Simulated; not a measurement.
# Cm4As4, r2SCAN: a self-consistent calculation at fixed positions

Program: an electronic-structure code (development build), plane waves with its own PAW datasets. The cell is strained, with displaced atoms. It was generated, and needn't be a real material.

## Input

Lengths are in Å, energies in eV and positions fractional. Keys for the starting density, mixing and convergence are left out.

```yaml
crystal:
  lattice:
    - [-2.849855, 2.924444, 5.763618]
    - [2.870339, -3.123395, 5.873336]
    - [2.79564, 2.959463, -0.044617]
  atoms:
    - { symbol: Cm, position: [0.239804, 0.23312, 0.983223] }
    - { symbol: Cm, position: [0.252251, 0.735829, 0.472509] }
    - { symbol: Cm, position: [0.753229, 0.221916, 0.505658] }
    - { symbol: Cm, position: [0.744602, 0.740833, 0.979372] }
    - { symbol: As, position: [0.997862, 0.006122, 0.009692] }
    - { symbol: As, position: [0.992406, 0.493121, 0.478539] }
    - { symbol: As, position: [0.506748, 0.001858, 0.510971] }
    - { symbol: As, position: [0.492238, 0.512559, 0.013587] }
kpoints:
  mp_grid: { grid: [3, 3, 5], shift: [0.0, 0.0, 0.5] }
magnetization:
  spin_polarized: true
scf:
  occupations: { method: fermi_dirac, width: 0.0207 }
hamiltonian:
  pseudopotentials: { kind: paw }
  xc: r2scan
basis:
  ecutwfc: 500
```

## Result

- Free energy: -84267.8212 eV per cell, -10533.4776 eV per atom (its zero depends on the PAW datasets)
- Energy extrapolated to zero smearing: -84267.8212 eV per cell
- Valence electrons: 132
- k-points at the start of the run: 23
- Spin: collinear
- Total spin moment of the cell: about 28.0 μB

Electrons near each atom are the smooth valence density's integral over a sphere (radii in Å: Cm 1.40, As 1.40). The spheres may overlap, only waves up to 11 Å⁻¹ are summed, and the values aren't ionic charges. The spin moments are the program's own, from other spheres that don't overlap.

| Atom | Electrons | Spin moment, μB |
|---|---|---|
| Cm 1 | 15.38 | 6.67 |
| Cm 2 | 15.39 | 6.60 |
| Cm 3 | 15.40 | 6.65 |
| Cm 4 | 15.36 | 6.72 |
| As 5 | 14.45 | -0.10 |
| As 6 | 14.36 | -0.12 |
| As 7 | 14.42 | -0.11 |
| As 8 | 14.39 | -0.10 |

Long-wave Fourier components of the smooth valence density, as its integral over the cell times exp(-iG·r), in electrons:

| h k l | d, Å | Re | Im |
|---|---|---|---|
| 0 1 0 | 6.845 | 2.11 | 0.04 |
| 1 0 0 | 6.681 | 0.57 | 0.78 |
| 1 1 0 | 5.816 | 0.12 | -1.69 |
| 1 -1 0 | 4.155 | 0.18 | 5.43 |
| 0 0 1 | 4.064 | 0.09 | -1.34 |
| 0 1 -1 | 3.587 | -2.53 | -1.75 |
| 1 2 0 | 3.549 | 0.41 | 2.94 |
| 1 0 1 | 3.524 | -2.18 | -3.53 |
| 2 1 0 | 3.480 | -1.93 | -3.27 |
| 0 2 0 | 3.422 | 1.94 | -11.1 |
| 1 0 -1 | 3.422 | 2.89 | 0.36 |
| 0 1 1 | 3.409 | 1.49 | 3.88 |
| 1 1 -1 | 3.364 | 1.39 | -0.60 |
| 2 0 0 | 3.341 | 1.21 | 0.13 |

This state isn't known to be the ground state. An open f shell has many self-consistent states, and a run often ends in a higher one.
